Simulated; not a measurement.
# RbO8AuSe2, PBE: a self-consistent calculation at fixed positions

Program: an electronic-structure code (development build), plane waves with its own PAW datasets. The cell is strained, with displaced atoms. It was generated, and needn't be a real material.

## Input

Lengths are in Å, energies in eV and positions fractional. Keys for the starting density, mixing and convergence are left out.

```yaml
crystal:
  lattice:
    - [-0.007281, 5.318312, -0.012395]
    - [5.466352, -2.666669, -0.004825]
    - [3.348754, 0.01111, -6.77897]
  atoms:
    - { symbol: Rb, position: [0.504935, 0.003735, 0.496817] }
    - { symbol: O, position: [0.678912, 0.349256, 0.070973] }
    - { symbol: O, position: [0.325587, 0.649358, 0.927963] }
    - { symbol: Au, position: [0.993777, 0.003265, 0.999156] }
    - { symbol: O, position: [0.375779, 0.230504, 0.790981] }
    - { symbol: O, position: [0.141208, 0.768045, 0.210966] }
    - { symbol: O, position: [0.632899, 0.774607, 0.206427] }
    - { symbol: O, position: [0.865736, 0.229619, 0.790426] }
    - { symbol: Se, position: [0.699476, 0.400345, 0.842397] }
    - { symbol: Se, position: [0.30001, 0.602659, 0.157191] }
    - { symbol: O, position: [0.8584, 0.707641, 0.665264] }
    - { symbol: O, position: [0.13781, 0.283104, 0.330633] }
kpoints:
  mp_grid: { grid: [4, 4, 3], shift: [0.0, 0.5, 0.0] }
magnetization:
  spin_polarized: false
scf:
  occupations: { method: fermi_dirac }
  lower_state_search: "off"
hamiltonian:
  pseudopotentials: { kind: paw }
  xc: pbe
total_charge: -1
basis:
  ecutwfc: 420
```

## Result

- Free energy: -31876.9553 eV per cell, -2656.4129 eV per atom (its zero depends on the PAW datasets)
- Energy extrapolated to zero smearing: -31876.9190 eV per cell
- Valence electrons: 109
- k-points at the start of the run: 24
- Spin: not polarised

Electrons near each atom are the smooth valence density's integral over a sphere (radii in Å: Rb 1.40, O 0.95, Au 1.40, Se 1.40). The spheres may overlap, only waves up to 11 Å⁻¹ are summed, and the values aren't ionic charges.

| Atom | Electrons |
|---|---|
| Rb 1 | 7.45 |
| O 2 | 5.78 |
| O 3 | 5.76 |
| Au 4 | 18.16 |
| O 5 | 5.75 |
| O 6 | 5.73 |
| O 7 | 5.74 |
| O 8 | 5.73 |
| Se 9 | 17.87 |
| Se 10 | 17.72 |
| O 11 | 5.79 |
| O 12 | 5.74 |

Long-wave Fourier components of the smooth valence density, as its integral over the cell times exp(-iG·r), in electrons:

| h k l | d, Å | Re | Im |
|---|---|---|---|
| 0 0 1 | 6.772 | 35.8 | -0.07 |
| 0 1 1 | 5.218 | 14.7 | -0.69 |
| 0 1 0 | 4.893 | -5.46 | -0.40 |
| 1 -1 0 | 4.682 | 1.66 | 0.99 |
| 1 0 0 | 4.664 | 2.60 | 0.96 |
| 1 0 1 | 4.299 | -14.9 | 0.31 |
| 1 -1 -1 | 4.293 | -15.1 | 0.70 |
| 0 1 2 | 3.644 | 45.6 | 0.23 |
| 1 -1 1 | 3.522 | 28.8 | 1.45 |
| 1 0 -1 | 3.504 | 28.3 | 0.47 |
| 0 0 2 | 3.386 | -6.87 | 0.15 |
| 0 1 -1 | 3.326 | -23.0 | 0.35 |
| 1 0 2 | 3.074 | -1.19 | 0.73 |
| 1 -1 -2 | 3.064 | -0.98 | 0.48 |

This state isn't known to be the ground state.
